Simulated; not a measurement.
# GaTiFe2, PBE with spin-orbit coupling: a self-consistent calculation at fixed positions

Program: an electronic-structure code (development build), plane waves with its own PAW datasets. The cell is strained, with displaced atoms. It was generated, and needn't be a real material.

## Input

Lengths are in Å, energies in eV and positions fractional. Keys for the starting density, mixing and convergence are left out.

```yaml
crystal:
  lattice:
    - [-0.017813, 2.862879, 2.863181]
    - [2.882473, -0.012063, 2.85743]
    - [2.85498, 2.829635, 0.01543]
  atoms:
    - { symbol: Ga, position: [0.971867, 0.004312, 0.014297] }
    - { symbol: Ti, position: [0.496585, 0.515747, 0.493639] }
    - { symbol: Fe, position: [0.201355, 0.284344, 0.260288] }
    - { symbol: Fe, position: [0.76581, 0.755183, 0.721713] }
kpoints:
  mp_grid: { grid: [5, 5, 6], shift: [0.5, 0.5, 0.0] }
magnetization:
  noncollinear: true
  spin_orbit: true
scf:
  occupations: { method: fermi_dirac }
hamiltonian:
  pseudopotentials: { kind: paw_fr }
  xc: pbe
basis:
  ecutwfc: 420
```

## Result

- Free energy: -15245.3496 eV per cell, -3811.3374 eV per atom (its zero depends on the PAW datasets)
- Energy extrapolated to zero smearing: -15245.2845 eV per cell
- Valence electrons: 57
- k-points at the start of the run: 76
- Spin: spinor wavefunctions, with every site's spin moment under 0.01 μB

Electrons near each atom are the smooth valence density's integral over a sphere (radii in Å: Ga 1.40, Ti 1.40, Fe 1.40). The spheres may overlap, only waves up to 11 Å⁻¹ are summed, and the values aren't ionic charges.

| Atom | Electrons |
|---|---|
| Ga 1 | 12.76 |
| Ti 2 | 11.47 |
| Fe 3 | 16.22 |
| Fe 4 | 16.24 |

Long-wave Fourier components of the smooth valence density, as the integral over the cell of the density times exp(-iG·r), in electrons:

| h k l | d, Å | Re | Im |
|---|---|---|---|
| 1 0 0 | 3.325 | 6.44 | 2.04 |
| 0 1 0 | 3.316 | -0.50 | 0.80 |
| 1 1 1 | 3.298 | 1.94 | 0.88 |
| 0 0 1 | 3.274 | -1.27 | -1.34 |
| 0 1 1 | 2.877 | -5.95 | 0.02 |
| 1 1 0 | 2.853 | -6.39 | 1.25 |
| 1 0 1 | 2.852 | -6.09 | -2.35 |
| 1 -1 0 | 2.042 | 27.7 | 5.70 |
| 1 2 1 | 2.029 | 28.7 | -1.93 |
| 2 1 1 | 2.024 | 28.1 | 3.86 |
| 1 0 -1 | 2.022 | 27.6 | 2.49 |
| 1 1 2 | 2.010 | 28.4 | 1.34 |
| 0 1 -1 | 2.009 | 28.2 | -3.26 |
| 0 2 1 | 1.740 | 6.46 | -1.09 |

A later search on this cell and these settings reached a state 1.8 meV per atom lower, so the state above isn't the ground state.
